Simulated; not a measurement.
# Sn2Na2B4O4, a composed functional: a self-consistent calculation at fixed positions

Program: an electronic-structure code (development build), plane waves with its own PAW datasets. The cell is a known structure type with other elements put in, then strained and with its atoms displaced. It was generated, and needn't be a real material.

## Input

Lengths are in Å, energies in eV and positions fractional. Keys for the starting density, mixing and convergence are left out.

```yaml
crystal:
  lattice:
    - [6.870223, 0.073553, -0.093401]
    - [0.041864, 3.70159, 0.074254]
    - [-2.80084, 0.109257, 7.053193]
  atoms:
    - { symbol: Sn, position: [0.361923, 0.199964, 0.295702] }
    - { symbol: Sn, position: [0.637399, 0.754862, 0.692525] }
    - { symbol: Na, position: [0.135372, 0.212996, 0.708271] }
    - { symbol: Na, position: [0.870627, 0.766922, 0.290362] }
    - { symbol: B, position: [0.127017, 0.267656, 0.381958] }
    - { symbol: B, position: [0.880221, 0.730732, 0.625667] }
    - { symbol: B, position: [0.640992, 0.256574, 0.262339] }
    - { symbol: B, position: [0.362747, 0.757347, 0.739336] }
    - { symbol: O, position: [0.577102, 0.232082, 0.638252] }
    - { symbol: O, position: [0.411547, 0.758239, 0.349405] }
    - { symbol: O, position: [0.230052, 0.239752, 0.07512] }
    - { symbol: O, position: [0.748598, 0.76634, 0.930528] }
kpoints:
  mp_grid: { grid: [3, 5, 3], shift: [0.5, 0.0, 0.0] }
magnetization:
  spin_polarized: false
scf:
  occupations: { method: gaussian, width: 0.1668 }
  lower_state_search: "off"
hamiltonian:
  pseudopotentials: { kind: paw }
  xc:
    exchange: { pbe: { weight: 1.0, kappa: 0.838, mu: 0.1178 } }
    correlation: lyp
basis:
  ecutwfc: 420
```

## Result

- Free energy: -17624.8976 eV per cell, -1468.7415 eV per atom (its zero depends on the PAW datasets)
- Energy extrapolated to zero smearing: -17624.8509 eV per cell
- Valence electrons: 82
- k-points at the start of the run: 23
- Spin: not polarised

Electrons near each atom are the smooth valence density's integral over a sphere (radii in Å: Sn 1.40, Na 1.40, B 1.15, O 0.95). The spheres may overlap, only waves up to 11 Å⁻¹ are summed, and the values aren't ionic charges.

| Atom | Electrons |
|---|---|
| Sn 1 | 15.00 |
| Sn 2 | 14.26 |
| Na 3 | 8.59 |
| Na 4 | 8.57 |
| B 5 | 2.46 |
| B 6 | 2.54 |
| B 7 | 2.32 |
| B 8 | 2.32 |
| O 9 | 5.81 |
| O 10 | 5.91 |
| O 11 | 5.93 |
| O 12 | 5.75 |

Long-wave Fourier components of the smooth valence density, as its integral over the cell times exp(-iG·r), in electrons:

| h k l | d, Å | Re | Im |
|---|---|---|---|
| 0 0 1 | 7.010 | -12.7 | -0.67 |
| 1 0 0 | 6.348 | -13.2 | -0.59 |
| 1 0 -1 | 5.978 | 19.9 | 0.02 |
| 1 0 1 | 4.005 | -5.38 | -0.47 |
| 1 0 -2 | 3.731 | 3.80 | 0.93 |
| 0 1 0 | 3.699 | 6.86 | 0.65 |
| 0 0 2 | 3.505 | -25.6 | -1.57 |
| 2 0 -1 | 3.425 | -41.8 | -0.63 |
| 0 1 1 | 3.327 | -5.87 | -1.50 |
| 1 1 0 | 3.246 | -28.6 | -2.77 |
| 0 1 -1 | 3.218 | 3.49 | 0.73 |
| 2 0 0 | 3.174 | -9.01 | -0.84 |
| 1 -1 0 | 3.148 | 25.6 | -1.77 |
| 1 -1 -1 | 3.147 | 17.5 | -0.84 |

This state isn't known to be the ground state.
